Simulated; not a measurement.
# Nd2Se2, PBE: a self-consistent calculation at fixed positions

Program: an electronic-structure code (development build), plane waves with its own PAW datasets. The cell is a known structure type with other elements put in, at an estimated volume. It was generated, and needn't be a real material.

## Input

Lengths are in Å, energies in eV and positions fractional. Keys for the starting density, mixing and convergence are left out.

```yaml
crystal:
  lattice:
    - [6.34224549, 3.17112275, 3.17112275]
    - [3.17112275, 6.34224549, 3.17112275]
    - [3.17112275, 3.17112275, 6.34224549]
  symmetry: { detect: false, time_reversal: true }
  atoms:
    - { symbol: Nd, position: [0.0, 0.0, 0.0], spin: 4.0 }
    - { symbol: Nd, position: [0.5, 0.5, 0.5], spin: 4.0 }
    - { symbol: Se, position: [0.25, 0.25, 0.25] }
    - { symbol: Se, position: [0.75, 0.75, 0.75] }
kpoints:
  mp_grid: { grid: [5, 5, 5], shift: [0.0, 0.0, 0.0] }
magnetization:
  spin_polarized: true
scf:
  occupations: { method: fermi_dirac, width: 0.0729 }
hamiltonian:
  pseudopotentials: { kind: paw }
  xc: pbe
basis:
  ecutwfc: 420
```

## Result

- Free energy: -25607.8704 eV per cell, -6401.9676 eV per atom (its zero depends on the PAW datasets)
- Energy extrapolated to zero smearing: -25607.8072 eV per cell
- Valence electrons: 60
- k-points at the start of the run: 63
- Spin: collinear
- Total spin moment of the cell: about 7.7 μB

Electrons near each atom are the smooth valence density's integral over a sphere (radii in Å: Nd 1.40, Se 1.40). The spheres may overlap, only waves up to 11 Å⁻¹ are summed, and the values aren't ionic charges. The spin moments are the program's own, from other spheres that don't overlap.

| Atom | Electrons | Spin moment, μB |
|---|---|---|
| Nd 1 | 11.54 | 3.61 |
| Nd 2 | 11.54 | 3.61 |
| Se 3 | 15.06 | -0.04 |
| Se 4 | 15.06 | -0.04 |

Long-wave Fourier components of the smooth valence density, as its integral over the cell times exp(-iG·r), in electrons:

| h k l | d, Å | Re | Im |
|---|---|---|---|
| 2 2 2 | 3.662 | -8.17 | 0.00 |
| 0 1 1 | 3.662 | -8.17 | 0.00 |
| 1 0 1 | 3.662 | -8.18 | 0.00 |
| 1 1 0 | 3.662 | -8.17 | 0.00 |
| 1 2 1 | 3.171 | 36.8 | 0.00 |
| 1 1 2 | 3.171 | 36.8 | 0.00 |
| 2 1 1 | 3.171 | 36.8 | 0.00 |
| 3 3 2 | 2.242 | 25.8 | 0.00 |
| 3 2 3 | 2.242 | 25.8 | 0.00 |
| 2 3 3 | 2.242 | 25.8 | 0.00 |
| 0 1 -1 | 2.242 | 25.8 | 0.00 |
| 1 0 -1 | 2.242 | 25.8 | 0.00 |
| 1 -1 0 | 2.242 | 25.8 | 0.00 |
| 3 4 3 | 1.912 | -8.80 | 0.00 |

This state isn't known to be the ground state. An open f shell has many self-consistent states, and a run often ends in a higher one.
